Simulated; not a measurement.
# LaMg2As2, PBE: a self-consistent calculation at fixed positions

Program: an electronic-structure code (development build), plane waves with its own PAW datasets. The cell is a known structure type with other elements put in, then strained and with its atoms displaced. It was generated, and needn't be a real material.

## Input

Lengths are in Å, energies in eV and positions fractional. Keys for the starting density, mixing and convergence are left out.

```yaml
crystal:
  lattice:
    - [2.209393, 3.788198, -0.018007]
    - [-2.194082, 3.779359, -0.039172]
    - [0.034771, -0.054235, 7.397814]
  atoms:
    - { symbol: La, position: [0.986989, 0.015794, 0.992225] }
    - { symbol: Mg, position: [0.333645, 0.343988, 0.651129] }
    - { symbol: Mg, position: [0.649817, 0.678954, 0.370283] }
    - { symbol: As, position: [0.343503, 0.310747, 0.256406] }
    - { symbol: As, position: [0.65086, 0.664118, 0.742291] }
kpoints:
  mp_grid: { grid: [5, 5, 3], shift: [0.5, 0.0, 0.5] }
magnetization:
  spin_polarized: false
scf:
  occupations: { method: fermi_dirac }
  lower_state_search: "off"
hamiltonian:
  pseudopotentials: { kind: paw }
  xc: pbe
basis:
  ecutwfc: 420
```

## Result

- Free energy: -19814.5757 eV per cell, -3962.9151 eV per atom (its zero depends on the PAW datasets)
- Energy extrapolated to zero smearing: -19814.5453 eV per cell
- Valence electrons: 61
- k-points at the start of the run: 38
- Spin: not polarised

Electrons near each atom are the smooth valence density's integral over a sphere (radii in Å: La 1.40, Mg 1.40, As 1.40). The spheres may overlap, only waves up to 11 Å⁻¹ are summed, and the values aren't ionic charges.

| Atom | Electrons |
|---|---|
| La 1 | 8.20 |
| Mg 2 | 9.02 |
| Mg 3 | 8.98 |
| As 4 | 14.17 |
| As 5 | 14.24 |

Long-wave Fourier components of the smooth valence density, as its integral over the cell times exp(-iG·r), in electrons:

| h k l | d, Å | Re | Im |
|---|---|---|---|
| 0 0 1 | 7.397 | -3.89 | 1.22 |
| 1 0 0 | 3.813 | -16.1 | -0.22 |
| 0 1 0 | 3.799 | -12.4 | -0.84 |
| 1 1 0 | 3.783 | -12.7 | -1.03 |
| 0 0 2 | 3.699 | -20.4 | 0.76 |
| 0 1 -1 | 3.401 | 19.4 | 0.81 |
| 1 0 1 | 3.390 | 2.18 | 0.01 |
| 1 1 -1 | 3.389 | 0.77 | -1.36 |
| 1 0 -1 | 3.388 | 18.8 | -0.14 |
| 0 1 1 | 3.358 | 0.26 | -3.88 |
| 1 1 1 | 3.348 | 18.2 | 2.64 |
| 0 1 -2 | 2.671 | 22.6 | 0.63 |
| 1 1 -2 | 2.665 | 3.07 | -0.63 |
| 1 0 2 | 2.656 | 5.41 | 1.66 |

This state isn't known to be the ground state.
